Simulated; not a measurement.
# Zr6Al2, PBE: a self-consistent calculation at fixed positions

Program: an electronic-structure code (development build), plane waves with its own PAW datasets. The cell is a crystal's, with a point defect. It was generated, and needn't be a real material.

## Input

Lengths are in Å, energies in eV and positions fractional. Keys for the starting density, mixing and convergence are left out.

```yaml
crystal:
  lattice:
    - [7.973019, -0.000226, 0.015188]
    - [-3.986705, 6.847502, -0.010023]
    - [0.006443, -0.00119, 3.369461]
  atoms:
    - { symbol: Zr, position: [0.228657, 0.981817, 0.572924] }
    - { symbol: Zr, position: [0.732261, 0.740668, 0.496123] }
    - { symbol: Zr, position: [0.991598, 0.236046, 0.475528] }
    - { symbol: Al, position: [0.362772, 0.691026, 0.50974] }
    - { symbol: Al, position: [0.665139, 0.310813, 0.504684] }
    - { symbol: Zr, position: [0.620686, 0.985997, 0.97493] }
    - { symbol: Zr, position: [0.384268, 0.409834, 0.994817] }
    - { symbol: Zr, position: [0.961248, 0.576683, 0.985548] }
kpoints:
  mp_grid: { grid: [3, 3, 5], shift: [0.0, 0.5, 0.5] }
magnetization:
  spin_polarized: false
scf:
  occupations: { method: gaussian, width: 0.246 }
  lower_state_search: "off"
hamiltonian:
  pseudopotentials: { kind: paw }
  xc: pbe
basis:
  ecutwfc: 420
```

## Result

- Free energy: -26178.2354 eV per cell, -3272.2794 eV per atom (its zero depends on the PAW datasets)
- Energy extrapolated to zero smearing: -26178.0616 eV per cell
- Valence electrons: 78
- k-points at the start of the run: 23
- Spin: not polarised

Electrons near each atom are the smooth valence density's integral over a sphere (radii in Å: Zr 1.40, Al 1.40). The spheres may overlap, only waves up to 11 Å⁻¹ are summed, and the values aren't ionic charges.

| Atom | Electrons |
|---|---|
| Zr 1 | 9.88 |
| Zr 2 | 10.06 |
| Zr 3 | 9.98 |
| Al 4 | 2.25 |
| Al 5 | 2.17 |
| Zr 6 | 10.13 |
| Zr 7 | 9.97 |
| Zr 8 | 9.98 |

Long-wave Fourier components of the smooth valence density, as its integral over the cell times exp(-iG·r), in electrons:

| h k l | d, Å | Re | Im |
|---|---|---|---|
| 1 -1 0 | 6.891 | 4.01 | 3.31 |
| 1 0 0 | 6.890 | 2.68 | 3.57 |
| 0 1 0 | 6.847 | 1.29 | 1.37 |
| 2 -1 0 | 3.986 | -16.4 | -6.51 |
| 1 -2 0 | 3.962 | -15.1 | 1.88 |
| 1 1 0 | 3.962 | -13.9 | -2.63 |
| 2 -2 0 | 3.445 | -1.08 | 3.20 |
| 2 0 0 | 3.445 | 0.21 | 0.63 |
| 0 2 0 | 3.424 | 5.37 | 1.35 |
| 0 0 1 | 3.369 | -1.04 | 3.73 |
| 1 -1 1 | 3.031 | -4.93 | -0.50 |
| 1 0 1 | 3.030 | -5.99 | -0.41 |
| 0 1 -1 | 3.024 | -8.03 | -3.43 |
| 1 0 -1 | 3.023 | -10.2 | 1.38 |

This state isn't known to be the ground state.
